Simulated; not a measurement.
# Cl6Ga2, a composed functional: a self-consistent calculation at fixed positions

Program: an electronic-structure code (development build), plane waves with its own PAW datasets. The cell matches entry 8103997 of the Crystallography Open Database, at 0.984 times its volume per atom.

## Input

Lengths are in Å, energies in eV and positions fractional. Keys for the starting density, mixing and convergence are left out.

```yaml
crystal:
  lattice:
    - [0.0, 6.817983, 0.0]
    - [5.941741, -3.408992, 0.0]
    - [-1.850981, 3.408992, -5.69499]
  atoms:
    - { symbol: Cl, position: [0.7369, 0.0, 0.0] }
    - { symbol: Cl, position: [0.2631, 0.0, 0.0] }
    - { symbol: Cl, position: [0.30765, 0.1744, 0.5591] }
    - { symbol: Cl, position: [0.69235, 0.8256, 0.4409] }
    - { symbol: Cl, position: [0.17873, 0.55276, 0.1953] }
    - { symbol: Cl, position: [0.82127, 0.44724, 0.8047] }
    - { symbol: Ga, position: [0.34131, 0.91264, 0.23002] }
    - { symbol: Ga, position: [0.65869, 0.08736, 0.76998] }
kpoints:
  mp_grid: { grid: [3, 3, 3], shift: [0.0, 0.5, 0.5] }
magnetization:
  spin_polarized: false
scf:
  occupations: { method: fermi_dirac }
  lower_state_search: "off"
hamiltonian:
  pseudopotentials: { kind: paw }
  xc: { exchange: r2scan, correlation: pbe }
basis:
  ecutwfc: 500
```

## Result

- Free energy: -14091.8922 eV per cell, -1761.4865 eV per atom (its zero depends on the PAW datasets)
- Energy extrapolated to zero smearing: -14091.8922 eV per cell
- Valence electrons: 68
- k-points at the start of the run: 10
- Spin: not polarised

Electrons near each atom are the smooth valence density's integral over a sphere (radii in Å: Cl 1.28, Ga 1.40). The spheres may overlap, only waves up to 11 Å⁻¹ are summed, and the values aren't ionic charges.

| Atom | Electrons |
|---|---|
| Cl 1 | 6.30 |
| Cl 2 | 6.30 |
| Cl 3 | 6.30 |
| Cl 4 | 6.30 |
| Cl 5 | 6.31 |
| Cl 6 | 6.31 |
| Ga 7 | 12.50 |
| Ga 8 | 12.50 |

Long-wave Fourier components of the smooth valence density, as its integral over the cell times exp(-iG·r), in electrons:

| h k l | d, Å | Re | Im |
|---|---|---|---|
| 0 0 1 | 5.695 | 7.32 | 0.00 |
| 0 1 0 | 5.651 | 24.8 | 0.00 |
| 1 0 0 | 5.569 | -12.2 | 0.00 |
| 1 -1 1 | 5.569 | -12.2 | 0.00 |
| 1 0 1 | 4.888 | -20.9 | 0.00 |
| 1 -1 0 | 4.888 | -20.9 | 0.00 |
| 0 1 -1 | 4.826 | -13.0 | 0.00 |
| 0 1 1 | 3.506 | 19.3 | 0.00 |
| 1 0 -1 | 3.444 | 22.1 | 0.00 |
| 1 -1 2 | 3.444 | 22.1 | 0.00 |
| 1 1 0 | 3.424 | -10.2 | 0.00 |
| 1 -2 1 | 3.424 | -10.2 | 0.00 |
| 2 -1 1 | 3.409 | 27.4 | 0.00 |
| 1 0 2 | 2.973 | -7.44 | 0.00 |

This state isn't known to be the ground state.
